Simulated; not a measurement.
# Be2F11Ba2Cs, a composed functional: a self-consistent calculation at fixed positions

Program: an electronic-structure code (development build), plane waves with its own PAW datasets. The cell is a known structure type with other elements put in, at an estimated volume. It was generated, and needn't be a real material.

## Input

Lengths are in Å, energies in eV and positions fractional. Keys for the starting density, mixing and convergence are left out.

```yaml
crystal:
  lattice:
    - [0.0, 6.067733, 0.0]
    - [6.067733, 0.0, 0.0]
    - [3.033866, 3.033866, -7.564601]
  atoms:
    - { symbol: Be, position: [0.6258, 0.6258, 0.7484] }
    - { symbol: Be, position: [0.3742, 0.3742, 0.2516] }
    - { symbol: F, position: [0.5865, 0.5865, 0.269] }
    - { symbol: F, position: [0.5865, 0.1445, 0.269] }
    - { symbol: F, position: [0.1445, 0.1445, 0.269] }
    - { symbol: F, position: [0.1445, 0.5865, 0.269] }
    - { symbol: F, position: [0.4135, 0.8555, 0.731] }
    - { symbol: F, position: [0.4135, 0.4135, 0.731] }
    - { symbol: F, position: [0.8555, 0.4135, 0.731] }
    - { symbol: F, position: [0.8555, 0.8555, 0.731] }
    - { symbol: F, position: [0.2485, 0.2485, 0.503] }
    - { symbol: F, position: [0.7515, 0.7515, 0.497] }
    - { symbol: F, position: [0.5, 0.5, 0.0] }
    - { symbol: Ba, position: [0.75, 0.25, 0.5] }
    - { symbol: Ba, position: [0.25, 0.75, 0.5] }
    - { symbol: Cs, position: [0.0, 0.0, 0.0] }
kpoints:
  mp_grid: { grid: [3, 3, 3], shift: [0.0, 0.0, 0.0] }
magnetization:
  spin_polarized: false
scf:
  occupations: { method: gaussian, width: 0.1223 }
  lower_state_search: "off"
hamiltonian:
  pseudopotentials: { kind: paw }
  xc:
    exchange: { pbe: { weight: 1.0, kappa: 0.608, mu: 0.2328 } }
    correlation: pbesol
basis:
  ecutwfc: 420
```

## Result

- Free energy: -26729.8258 eV per cell, -1670.6141 eV per atom (its zero depends on the PAW datasets)
- Energy extrapolated to zero smearing: -26729.7251 eV per cell
- Valence electrons: 110
- k-points at the start of the run: 6
- Spin: not polarised

Electrons near each atom are the smooth valence density's integral over a sphere (radii in Å: Be 1.31, F 0.96, Ba 1.40, Cs 1.40). The spheres may overlap, only waves up to 11 Å⁻¹ are summed, and the values aren't ionic charges.

| Atom | Electrons |
|---|---|
| Be 1 | 2.21 |
| Be 2 | 2.21 |
| F 3 | 6.63 |
| F 4 | 6.63 |
| F 5 | 6.63 |
| F 6 | 6.63 |
| F 7 | 6.63 |
| F 8 | 6.63 |
| F 9 | 6.63 |
| F 10 | 6.63 |
| F 11 | 6.61 |
| F 12 | 6.61 |
| F 13 | 6.59 |
| Ba 14 | 7.31 |
| Ba 15 | 7.31 |
| Cs 16 | 6.66 |

Long-wave Fourier components of the smooth valence density, as its integral over the cell times exp(-iG·r), in electrons:

| h k l | d, Å | Re | Im |
|---|---|---|---|
| 0 0 1 | 7.565 | -22.1 | 0.00 |
| 0 1 1 | 5.632 | -8.13 | 0.00 |
| 1 0 1 | 5.632 | -8.13 | 0.00 |
| 0 1 0 | 5.632 | -8.13 | 0.00 |
| 1 0 0 | 5.632 | -8.13 | 0.00 |
| 1 -1 0 | 4.290 | 16.0 | 0.00 |
| 1 1 1 | 4.290 | 16.0 | 0.00 |
| 0 1 2 | 3.878 | 6.33 | 0.00 |
| 1 0 2 | 3.878 | 6.33 | 0.00 |
| 0 1 -1 | 3.878 | 6.33 | 0.00 |
| 1 0 -1 | 3.878 | 6.33 | 0.00 |
| 0 0 2 | 3.782 | -16.2 | 0.00 |
| 1 -1 1 | 3.732 | 7.61 | 0.00 |
| 1 -1 -1 | 3.732 | 7.61 | 0.00 |

This state isn't known to be the ground state.
